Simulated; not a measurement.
# Na2F4H2, r2SCAN: a self-consistent calculation at fixed positions

Program: an electronic-structure code (development build), plane waves with its own PAW datasets. The cell is disordered. It was generated, and needn't be a real material.

## Input

Lengths are in Å, energies in eV and positions fractional. Keys for the starting density, mixing and convergence are left out.

```yaml
crystal:
  lattice:
    - [5.445282, -0.397539, -0.427264]
    - [0.285634, 4.426552, -0.296532]
    - [0.385322, -0.296768, 4.389273]
  atoms:
    - { symbol: Na, position: [0.969622, 0.624528, 0.215214] }
    - { symbol: Na, position: [0.677568, 0.081438, 0.771857] }
    - { symbol: F, position: [0.237568, 0.039851, 0.997535] }
    - { symbol: F, position: [0.138156, 0.151025, 0.434655] }
    - { symbol: F, position: [0.39096, 0.884148, 0.327127] }
    - { symbol: F, position: [0.204866, 0.493596, 0.695586] }
    - { symbol: H, position: [0.40417, 0.322677, 0.447401] }
    - { symbol: H, position: [0.494241, 0.62868, 0.935816] }
kpoints:
  mp_grid: { grid: [4, 4, 4], shift: [0.0, 0.0, 0.0] }
magnetization:
  spin_polarized: false
scf:
  occupations: { method: methfessel_paxton, width: 0.0135 }
  lower_state_search: "off"
hamiltonian:
  pseudopotentials: { kind: paw }
  xc: r2scan
basis:
  ecutwfc: 500
```

## Result

- Free energy: -6238.5293 eV per cell, -779.8162 eV per atom (its zero depends on the PAW datasets)
- Energy extrapolated to zero smearing: -6238.5293 eV per cell
- Valence electrons: 48
- k-points at the start of the run: 36
- Spin: not polarised

Electrons near each atom are the smooth valence density's integral over a sphere (radii in Å: Na 1.40, F 0.96, H 0.66). The spheres may overlap, only waves up to 11 Å⁻¹ are summed, and the values aren't ionic charges.

| Atom | Electrons |
|---|---|
| Na 1 | 8.14 |
| Na 2 | 8.14 |
| F 3 | 6.60 |
| F 4 | 6.61 |
| F 5 | 6.58 |
| F 6 | 6.58 |
| H 7 | 0.33 |
| H 8 | 0.44 |

Long-wave Fourier components of the smooth valence density, as its integral over the cell times exp(-iG·r), in electrons:

| h k l | d, Å | Re | Im |
|---|---|---|---|
| 1 0 0 | 5.476 | 4.29 | -14.2 |
| 0 1 0 | 4.409 | 8.66 | -1.02 |
| 0 0 1 | 4.380 | -1.62 | -1.75 |
| 1 0 1 | 3.443 | -5.17 | -2.69 |
| 1 -1 0 | 3.437 | -8.32 | -0.62 |
| 1 1 0 | 3.432 | -10.2 | -0.81 |
| 1 0 -1 | 3.397 | 3.97 | 8.97 |
| 0 1 -1 | 3.327 | -7.56 | 2.21 |
| 0 1 1 | 2.926 | 11.0 | 2.71 |
| 1 -1 1 | 2.858 | -15.0 | -7.78 |
| 1 1 -1 | 2.829 | 14.3 | -4.34 |
| 2 0 0 | 2.738 | -6.38 | -6.05 |
| 1 1 1 | 2.590 | -12.8 | 6.46 |
| 1 -1 -1 | 2.572 | 11.1 | -6.72 |

This state isn't known to be the ground state.
